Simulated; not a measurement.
# Ga2Na2As4K4, a composed functional: a self-consistent calculation at fixed positions

Program: an electronic-structure code (development build), plane waves with its own PAW datasets. The cell is a slab in vacuum. It was generated, and needn't be a real material.

## Input

Lengths are in Å, energies in eV and positions fractional. Keys for the starting density, mixing and convergence are left out.

```yaml
crystal:
  lattice:
    - [6.758322, 0.0, 0.0]
    - [3.631517, 7.911217, 0.0]
    - [0.0, 0.0, 21.83281801]
  atoms:
    - { symbol: Ga, position: [0.573554, 0.862927, 0.43206613] }
    - { symbol: Ga, position: [0.633192, 0.742084, 0.56981252] }
    - { symbol: Na, position: [0.124757, 0.734058, 0.57173682] }
    - { symbol: Na, position: [0.052305, 0.885319, 0.42313362] }
    - { symbol: As, position: [0.640906, 0.145261, 0.38932217] }
    - { symbol: As, position: [0.567044, 0.507021, 0.61067783] }
    - { symbol: As, position: [0.88596, 0.650699, 0.48193385] }
    - { symbol: As, position: [0.279454, 0.988268, 0.51846842] }
    - { symbol: K, position: [0.462141, 0.509319, 0.45014512] }
    - { symbol: K, position: [0.671704, 0.153161, 0.55580608] }
    - { symbol: K, position: [0.075306, 0.309657, 0.4025412] }
    - { symbol: K, position: [0.06776, 0.353483, 0.58363566] }
kpoints:
  mp_grid: { grid: [3, 3, 1], shift: [0.0, 0.5, 0.0] }
magnetization:
  spin_polarized: false
scf:
  occupations: { method: cold, width: 0.0101 }
  lower_state_search: "off"
hamiltonian:
  pseudopotentials: { kind: paw }
  xc:
    exchange: { pbe: { weight: 1.0, kappa: 0.772, mu: 0.18 } }
    correlation: pbe
efield:
  axis: 3
  dipole_correction: true
basis:
  ecutwfc: 420
```

## Result

- Free energy: -35947.6057 eV per cell, -2995.6338 eV per atom (its zero depends on the PAW datasets)
- Energy extrapolated to zero smearing: -35947.6057 eV per cell
- Valence electrons: 140
- k-points at the start of the run: 5
- Spin: not polarised

Electrons near each atom are the smooth valence density's integral over a sphere (radii in Å: Ga 1.40, Na 1.40, As 1.40, K 1.40). The spheres may overlap, only waves up to 11 Å⁻¹ are summed, and the values aren't ionic charges.

| Atom | Electrons |
|---|---|
| Ga 1 | 11.87 |
| Ga 2 | 11.96 |
| Na 3 | 8.30 |
| Na 4 | 8.29 |
| As 5 | 13.79 |
| As 6 | 13.95 |
| As 7 | 14.13 |
| As 8 | 13.95 |
| K 9 | 7.85 |
| K 10 | 7.84 |
| K 11 | 7.82 |
| K 12 | 7.86 |

Long-wave Fourier components of the smooth valence density, as its integral over the cell times exp(-iG·r), in electrons:

| h k l | d, Å | Re | Im |
|---|---|---|---|
| 0 0 1 | 21.833 | -123 | -0.41 |
| 0 0 2 | 10.916 | 80.5 | 0.20 |
| 0 1 0 | 7.911 | 2.02 | 17.3 |
| 0 1 1 | 7.438 | -10.9 | -34.5 |
| 0 1 -1 | 7.438 | 4.34 | -2.94 |
| 0 0 3 | 7.278 | -28.5 | 0.80 |
| 0 1 2 | 6.406 | 16.7 | 44.8 |
| 0 1 -2 | 6.406 | -4.40 | -1.51 |
| 1 1 0 | 6.285 | -7.28 | -7.18 |
| 1 0 0 | 6.142 | -15.8 | 15.7 |
| 1 1 1 | 6.040 | 20.9 | 13.4 |
| 1 1 -1 | 6.040 | -2.93 | 1.84 |
| 1 0 1 | 5.913 | 14.4 | -15.4 |
| 1 0 -1 | 5.913 | 9.64 | -8.78 |

This state isn't known to be the ground state.
